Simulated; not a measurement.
# FeSnAg2S4, LDA: a self-consistent calculation at fixed positions

Program: an electronic-structure code (development build), plane waves with its own PAW datasets. The cell is strained, with displaced atoms. It was generated, and needn't be a real material.

## Input

Lengths are in Å, energies in eV and positions fractional. Keys for the starting density, mixing and convergence are left out.

```yaml
crystal:
  lattice:
    - [-0.007569, 5.632142, -0.021597]
    - [5.803565, -0.007569, 0.071898]
    - [2.829357, 2.832905, -5.49232]
  atoms:
    - { symbol: Fe, position: [0.952819, 0.995675, 0.015958] }
    - { symbol: Sn, position: [0.490113, 0.483142, 0.976998] }
    - { symbol: Ag, position: [0.260849, 0.758679, 0.48734] }
    - { symbol: Ag, position: [0.755979, 0.237312, 0.503765] }
    - { symbol: S, position: [0.388738, 0.393052, 0.726529] }
    - { symbol: S, position: [0.614231, 0.132724, 0.257804] }
    - { symbol: S, position: [0.913211, 0.880713, 0.710411] }
    - { symbol: S, position: [0.136102, 0.642865, 0.261657] }
kpoints:
  mp_grid: { grid: [4, 4, 3], shift: [0.5, 0.5, 0.0] }
magnetization:
  spin_polarized: false
scf:
  occupations: { method: cold, width: 0.0517 }
hamiltonian:
  pseudopotentials: { kind: paw }
  xc: lda
basis:
  ecutwfc: 420
```

## Result

- Free energy: -28691.9742 eV per cell, -3586.4968 eV per atom (its zero depends on the PAW datasets)
- Energy extrapolated to zero smearing: -28691.9762 eV per cell
- Valence electrons: 92
- k-points at the start of the run: 24
- Spin: not polarised

Electrons near each atom are the smooth valence density's integral over a sphere (radii in Å: Fe 1.40, Sn 1.40, Ag 1.40, S 1.32). The spheres may overlap, only waves up to 11 Å⁻¹ are summed, and the values aren't ionic charges.

| Atom | Electrons |
|---|---|
| Fe 1 | 15.20 |
| Sn 2 | 12.35 |
| Ag 3 | 18.49 |
| Ag 4 | 18.21 |
| S 5 | 5.45 |
| S 6 | 5.41 |
| S 7 | 5.39 |
| S 8 | 5.33 |

Long-wave Fourier components of the smooth valence density, as its integral over the cell times exp(-iG·r), in electrons:

| h k l | d, Å | Re | Im |
|---|---|---|---|
| 0 0 1 | 5.516 | -10.0 | -0.89 |
| 0 1 0 | 5.189 | 5.09 | -0.30 |
| 0 1 1 | 5.084 | 2.45 | -4.68 |
| 1 0 1 | 5.032 | 1.35 | 1.16 |
| 1 0 0 | 5.001 | 1.80 | 2.45 |
| 1 -1 0 | 4.046 | -7.34 | 3.74 |
| 1 1 1 | 4.036 | -7.83 | 5.54 |
| 1 -1 1 | 3.299 | 46.3 | 13.9 |
| 1 1 0 | 3.276 | 48.3 | 15.8 |
| 1 1 2 | 3.239 | 45.7 | -5.89 |
| 1 -1 -1 | 3.228 | 45.0 | -11.1 |
| 0 1 -1 | 3.142 | -0.02 | 1.95 |
| 1 0 2 | 3.090 | 6.59 | -1.44 |
| 0 1 2 | 3.072 | 3.31 | -5.78 |

This state isn't known to be the ground state.
